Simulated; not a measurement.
# Tl3Y, a composed functional: a self-consistent calculation at fixed positions

Program: an electronic-structure code (development build), plane waves with its own PAW datasets. The cell is strained, with displaced atoms. It was generated, and needn't be a real material.

## Input

Lengths are in Å, energies in eV and positions fractional. Keys for the starting density, mixing and convergence are left out.

```yaml
crystal:
  lattice:
    - [4.547478, -0.040615, -0.016737]
    - [-0.040615, 4.581918, 0.004543]
    - [-0.016737, 0.004543, 4.551862]
  atoms:
    - { symbol: Tl, position: [0.994923, 0.498581, 0.511764] }
    - { symbol: Tl, position: [0.499944, 0.995396, 0.500488] }
    - { symbol: Tl, position: [0.470903, 0.501368, 0.037716] }
    - { symbol: "Y", position: [0.992902, 0.995161, 0.008172] }
kpoints:
  mp_grid: { grid: [4, 4, 4], shift: [0.5, 0.0, 0.5] }
magnetization:
  spin_polarized: false
scf:
  occupations: { method: fermi_dirac }
  lower_state_search: "off"
hamiltonian:
  pseudopotentials: { kind: paw }
  xc: { exchange: r2scan, correlation: pbesol }
basis:
  ecutwfc: 500
```

## Result

- Free energy: -38286.3837 eV per cell, -9571.5959 eV per atom (its zero depends on the PAW datasets)
- Energy extrapolated to zero smearing: -38286.3623 eV per cell
- Valence electrons: 50
- k-points at the start of the run: 32
- Spin: not polarised

Electrons near each atom are the smooth valence density's integral over a sphere (radii in Å: Tl 1.40, Y 1.40). The spheres may overlap, only waves up to 11 Å⁻¹ are summed, and the values aren't ionic charges.

| Atom | Electrons |
|---|---|
| Tl 1 | 11.44 |
| Tl 2 | 11.45 |
| Tl 3 | 11.44 |
| Y 4 | 8.91 |

Long-wave Fourier components of the smooth valence density, as its integral over the cell times exp(-iG·r), in electrons:

| h k l | d, Å | Re | Im |
|---|---|---|---|
| 0 1 0 | 4.581 | -2.05 | 0.51 |
| 0 0 1 | 4.552 | -2.30 | -1.90 |
| 1 0 0 | 4.547 | -1.90 | -1.11 |
| 1 -1 0 | 3.256 | -2.03 | 1.55 |
| 0 1 1 | 3.232 | -1.69 | 1.02 |
| 1 0 -1 | 3.229 | -1.23 | -3.28 |
| 0 1 -1 | 3.226 | -1.75 | -0.85 |
| 1 0 1 | 3.205 | -1.88 | 0.65 |
| 1 1 0 | 3.199 | -2.02 | 1.18 |
| 1 -1 -1 | 2.657 | 21.9 | 3.21 |
| 1 -1 1 | 2.640 | 22.2 | -0.93 |
| 1 1 -1 | 2.622 | 21.5 | 3.77 |
| 1 1 1 | 2.612 | 21.9 | -0.31 |
| 0 2 0 | 2.291 | 18.1 | 0.50 |

This state isn't known to be the ground state.
